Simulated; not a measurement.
# Zn2Rh2, PBEsol: a self-consistent calculation at fixed positions

Program: an electronic-structure code (development build), plane waves with its own PAW datasets. The cell is a known structure type with other elements put in, then strained and with its atoms displaced. It was generated, and needn't be a real material.

## Input

Lengths are in Å, energies in eV and positions fractional. Keys for the starting density, mixing and convergence are left out.

```yaml
crystal:
  lattice:
    - [3.986903, -0.025349, -0.000904]
    - [-0.025349, 4.010857, -0.00388]
    - [-0.000746, -0.003201, 3.31627]
  atoms:
    - { symbol: Zn, position: [0.933556, 0.550152, 0.509879] }
    - { symbol: Zn, position: [0.556063, 0.03542, 0.489887] }
    - { symbol: Rh, position: [0.518209, 0.463033, 0.997562] }
    - { symbol: Rh, position: [0.00856, 0.021782, 0.035281] }
kpoints:
  mp_grid: { grid: [5, 5, 5], shift: [0.5, 0.5, 0.5] }
magnetization:
  spin_polarized: false
scf:
  occupations: { method: fermi_dirac }
  lower_state_search: "off"
hamiltonian:
  pseudopotentials: { kind: paw }
  xc: pbesol
basis:
  ecutwfc: 420
```

## Result

- Free energy: -19239.5051 eV per cell, -4809.8763 eV per atom (its zero depends on the PAW datasets)
- Energy extrapolated to zero smearing: -19239.4511 eV per cell
- Valence electrons: 58
- k-points at the start of the run: 63
- Spin: not polarised

Electrons near each atom are the smooth valence density's integral over a sphere (radii in Å: Zn 1.40, Rh 1.40). The spheres may overlap, only waves up to 11 Å⁻¹ are summed, and the values aren't ionic charges.

| Atom | Electrons |
|---|---|
| Zn 1 | 11.89 |
| Zn 2 | 11.95 |
| Rh 3 | 16.48 |
| Rh 4 | 16.44 |

Long-wave Fourier components of the smooth valence density, as its integral over the cell times exp(-iG·r), in electrons:

| h k l | d, Å | Re | Im |
|---|---|---|---|
| 0 1 0 | 4.011 | 0.46 | -3.91 |
| 1 0 0 | 3.987 | -0.17 | 8.06 |
| 0 0 1 | 3.316 | 5.14 | -2.40 |
| 1 -1 0 | 2.845 | 5.61 | -7.10 |
| 1 1 0 | 2.810 | 5.07 | 2.89 |
| 0 1 -1 | 2.558 | 0.25 | -0.95 |
| 0 1 1 | 2.553 | -0.75 | -7.09 |
| 1 0 -1 | 2.550 | 0.15 | -3.86 |
| 1 0 1 | 2.549 | -0.14 | -6.40 |
| 1 -1 1 | 2.161 | 26.4 | 0.30 |
| 1 -1 -1 | 2.158 | 25.4 | 3.12 |
| 1 1 -1 | 2.146 | 26.7 | -1.92 |
| 1 1 1 | 2.142 | 26.6 | -4.99 |
| 0 2 0 | 2.005 | 23.3 | -5.30 |

This state isn't known to be the ground state.
